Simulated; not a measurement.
# Sn2Lu2Pd4, a composed functional: a self-consistent calculation at fixed positions

Program: an electronic-structure code (development build), plane waves with its own PAW datasets. The cell is strained, with displaced atoms. It was generated, and needn't be a real material.

## Input

Lengths are in Å, energies in eV and positions fractional. Keys for the starting density, mixing and convergence are left out.

```yaml
crystal:
  lattice:
    - [-6.62415, 3.286792, 3.580851]
    - [3.193577, -0.090098, 3.433952]
    - [3.208172, 3.18368, -0.104693]
  atoms:
    - { symbol: Sn, position: [0.237862, 0.750554, 0.737845] }
    - { symbol: Sn, position: [0.752959, 0.242132, 0.245758] }
    - { symbol: Lu, position: [0.003555, 0.018755, 0.995646] }
    - { symbol: Lu, position: [0.49301, 0.504794, 0.496436] }
    - { symbol: Pd, position: [0.12548, 0.382346, 0.362082] }
    - { symbol: Pd, position: [0.620782, 0.879839, 0.870411] }
    - { symbol: Pd, position: [0.37254, 0.116023, 0.125557] }
    - { symbol: Pd, position: [0.869789, 0.631615, 0.614969] }
kpoints:
  mp_grid: { grid: [3, 4, 5], shift: [0.0, 0.5, 0.5] }
magnetization:
  spin_polarized: false
scf:
  occupations: { method: gaussian, width: 0.0991 }
  lower_state_search: "off"
hamiltonian:
  pseudopotentials: { kind: paw }
  xc: { exchange: r2scan, correlation: pbe }
basis:
  ecutwfc: 500
```

## Result

- Free energy: -69507.6194 eV per cell, -8688.4524 eV per atom (its zero depends on the PAW datasets)
- Energy extrapolated to zero smearing: -69507.6125 eV per cell
- Valence electrons: 150
- k-points at the start of the run: 30
- Spin: not polarised

Electrons near each atom are the smooth valence density's integral over a sphere (radii in Å: Sn 1.40, Lu 1.40, Pd 1.40). The spheres may overlap, only waves up to 11 Å⁻¹ are summed, and the values aren't ionic charges.

| Atom | Electrons |
|---|---|
| Sn 1 | 12.35 |
| Sn 2 | 12.33 |
| Lu 3 | 22.98 |
| Lu 4 | 22.96 |
| Pd 5 | 17.44 |
| Pd 6 | 17.38 |
| Pd 7 | 17.40 |
| Pd 8 | 17.40 |

Long-wave Fourier components of the smooth valence density, as its integral over the cell times exp(-iG·r), in electrons:

| h k l | d, Å | Re | Im |
|---|---|---|---|
| 1 0 0 | 7.780 | 0.66 | -1.66 |
| 0 1 0 | 4.152 | 1.25 | -0.58 |
| 0 0 1 | 3.930 | -0.58 | -1.09 |
| 2 0 0 | 3.890 | 18.7 | -0.31 |
| 1 0 -1 | 3.872 | 20.3 | -0.14 |
| 1 -1 -1 | 3.867 | -2.10 | 0.55 |
| 1 -1 0 | 3.860 | 18.3 | 3.20 |
| 0 1 1 | 3.719 | 19.7 | -3.30 |
| 1 1 0 | 3.494 | 3.42 | -1.53 |
| 2 -1 -1 | 3.254 | 3.46 | 1.81 |
| 1 0 1 | 3.230 | 3.57 | -0.32 |
| 2 0 -1 | 3.136 | -0.54 | -3.70 |
| 2 -1 0 | 3.025 | -0.46 | -0.04 |
| 1 1 1 | 3.004 | -1.02 | -2.71 |

This state isn't known to be the ground state.
